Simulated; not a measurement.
# S4Bi4Ca4, r2SCAN: a self-consistent calculation at fixed positions

Program: an electronic-structure code (development build), plane waves with its own PAW datasets. The cell is a known structure type with other elements put in, at an estimated volume, with no exact symmetry. It was generated, and needn't be a real material.

## Input

Lengths are in Å, energies in eV and positions fractional. Keys for the starting density, mixing and convergence are left out.

```yaml
crystal:
  lattice:
    - [7.57340401, 0.1285421, 0.01233593]
    - [0.06626278, 4.04378669, 0.12294801]
    - [0.01590211, 0.30746963, 9.85501158]
  atoms:
    - { symbol: S, position: [0.813733, 0.228087, 0.954137] }
    - { symbol: S, position: [0.677233, 0.743423, 0.454022] }
    - { symbol: S, position: [0.295351, 0.25704, 0.548151] }
    - { symbol: S, position: [0.182461, 0.759439, 0.043876] }
    - { symbol: Bi, position: [0.137064, 0.270043, 0.865396] }
    - { symbol: Bi, position: [0.351469, 0.741309, 0.370862] }
    - { symbol: Bi, position: [0.636596, 0.257936, 0.633742] }
    - { symbol: Bi, position: [0.850897, 0.769241, 0.120345] }
    - { symbol: Ca, position: [0.532072, 0.273424, 0.184601] }
    - { symbol: Ca, position: [0.980335, 0.751663, 0.679503] }
    - { symbol: Ca, position: [0.001226, 0.252968, 0.309225] }
    - { symbol: Ca, position: [0.480241, 0.754094, 0.804088] }
kpoints:
  mp_grid: { grid: [3, 5, 2], shift: [0.0, 0.0, 0.5] }
magnetization:
  spin_polarized: false
scf:
  occupations: { method: fermi_dirac, width: 0.0629 }
  lower_state_search: "off"
hamiltonian:
  pseudopotentials: { kind: paw }
  xc: r2scan
basis:
  ecutwfc: 500
```

## Result

- Free energy: -60555.3963 eV per cell, -5046.2830 eV per atom (its zero depends on the PAW datasets)
- Energy extrapolated to zero smearing: -60555.3462 eV per cell
- Valence electrons: 124
- k-points at the start of the run: 15
- Spin: not polarised

Electrons near each atom are the smooth valence density's integral over a sphere (radii in Å: S 1.32, Bi 1.40, Ca 1.40). The spheres may overlap, only waves up to 11 Å⁻¹ are summed, and the values aren't ionic charges.

| Atom | Electrons |
|---|---|
| S 1 | 5.43 |
| S 2 | 5.34 |
| S 3 | 5.32 |
| S 4 | 5.32 |
| Bi 5 | 13.00 |
| Bi 6 | 12.97 |
| Bi 7 | 13.03 |
| Bi 8 | 13.11 |
| Ca 9 | 8.45 |
| Ca 10 | 8.47 |
| Ca 11 | 8.44 |
| Ca 12 | 8.49 |

Long-wave Fourier components of the smooth valence density, as its integral over the cell times exp(-iG·r), in electrons:

| h k l | d, Å | Re | Im |
|---|---|---|---|
| 0 0 1 | 9.841 | -0.03 | 1.28 |
| 1 0 0 | 7.570 | 0.52 | 1.40 |
| 1 0 1 | 6.005 | 17.4 | 1.77 |
| 1 0 -1 | 5.995 | 14.8 | 1.90 |
| 0 0 2 | 4.921 | -9.61 | -1.65 |
| 1 0 2 | 4.129 | 28.4 | 0.87 |
| 1 0 -2 | 4.122 | -25.5 | -0.79 |
| 0 1 0 | 4.036 | -1.57 | 0.12 |
| 0 1 1 | 3.818 | 9.77 | -0.77 |
| 2 0 0 | 3.785 | 6.37 | -1.17 |
| 0 1 -1 | 3.656 | -6.54 | 0.07 |
| 1 1 0 | 3.612 | 2.77 | 1.33 |
| 2 0 1 | 3.535 | 17.9 | 1.63 |
| 2 0 -1 | 3.531 | -18.8 | -1.62 |

This state isn't known to be the ground state.
